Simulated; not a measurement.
# TlN2Br2, a composed functional: a self-consistent calculation at fixed positions

Program: an electronic-structure code (development build), plane waves with its own PAW datasets. The cell is a known structure type with other elements put in, at an estimated volume. It was generated, and needn't be a real material.

## Input

Lengths are in Å, energies in eV and positions fractional. Keys for the starting density, mixing and convergence are left out.

```yaml
crystal:
  lattice:
    - [4.400031, 4.400031, 0.0]
    - [4.400031, -4.400031, 0.0]
    - [0.0, 0.0, -4.25079]
  atoms:
    - { symbol: Tl, position: [0.0, 0.0, 0.0] }
    - { symbol: "N", position: [0.25, 0.75, 0.0] }
    - { symbol: "N", position: [0.75, 0.25, 0.0] }
    - { symbol: Br, position: [0.233, 0.233, 0.5] }
    - { symbol: Br, position: [0.767, 0.767, 0.5] }
kpoints:
  mp_grid: { grid: [2, 2, 3], shift: [0, 0, 0] }
magnetization:
  spin_polarized: false
scf:
  occupations: { method: fermi_dirac, width: 0.0115 }
hamiltonian:
  pseudopotentials: { kind: paw }
  xc: { exchange: pbe, correlation: pbe, exx: { coeff: 0.284 } }
basis:
  ecutwfc: 420
```

## Result

The hybrid ran on the mesh above. Its free energy and density were then corrected to a 3×3×4 mesh, by adding the change that a PBE run showed between the two meshes.

- Free energy: -17768.1975 eV per cell, -3553.6395 eV per atom (its zero depends on the PAW datasets)
- Valence electrons: 37
- k-points at the start of the run: 6
- Spin: not polarised

Electrons near each atom are the smooth valence density's integral over a sphere (radii in Å: Tl 1.40, N 1.02, Br 1.40). The spheres may overlap, only waves up to 11 Å⁻¹ are summed, and the values aren't ionic charges.

| Atom | Electrons |
|---|---|
| Tl 1 | 11.23 |
| N 2 | 4.13 |
| N 3 | 4.13 |
| Br 4 | 5.93 |
| Br 5 | 5.93 |

Long-wave Fourier components of the smooth valence density, as its integral over the cell times exp(-iG·r), in electrons:

| h k l | d, Å | Re | Im |
|---|---|---|---|
| 0 1 0 | 6.223 | 11.9 | 0.00 |
| 1 0 0 | 6.223 | 11.9 | 0.00 |
| 1 1 0 | 4.400 | 8.25 | 0.00 |
| 1 -1 0 | 4.400 | 10.5 | 0.00 |
| 0 0 1 | 4.251 | 8.00 | 0.00 |
| 0 1 1 | 3.510 | 7.07 | 0.00 |
| 0 1 -1 | 3.510 | 7.07 | 0.00 |
| 1 0 1 | 3.510 | 7.07 | 0.00 |
| 1 0 -1 | 3.510 | 7.07 | 0.00 |
| 0 2 0 | 3.111 | -5.09 | 0.00 |
| 2 0 0 | 3.111 | -5.09 | 0.00 |
| 1 1 1 | 3.057 | 19.2 | 0.00 |
| 1 1 -1 | 3.057 | 19.2 | 0.00 |
| 1 -1 1 | 3.057 | -5.20 | 0.00 |

This state isn't known to be the ground state.
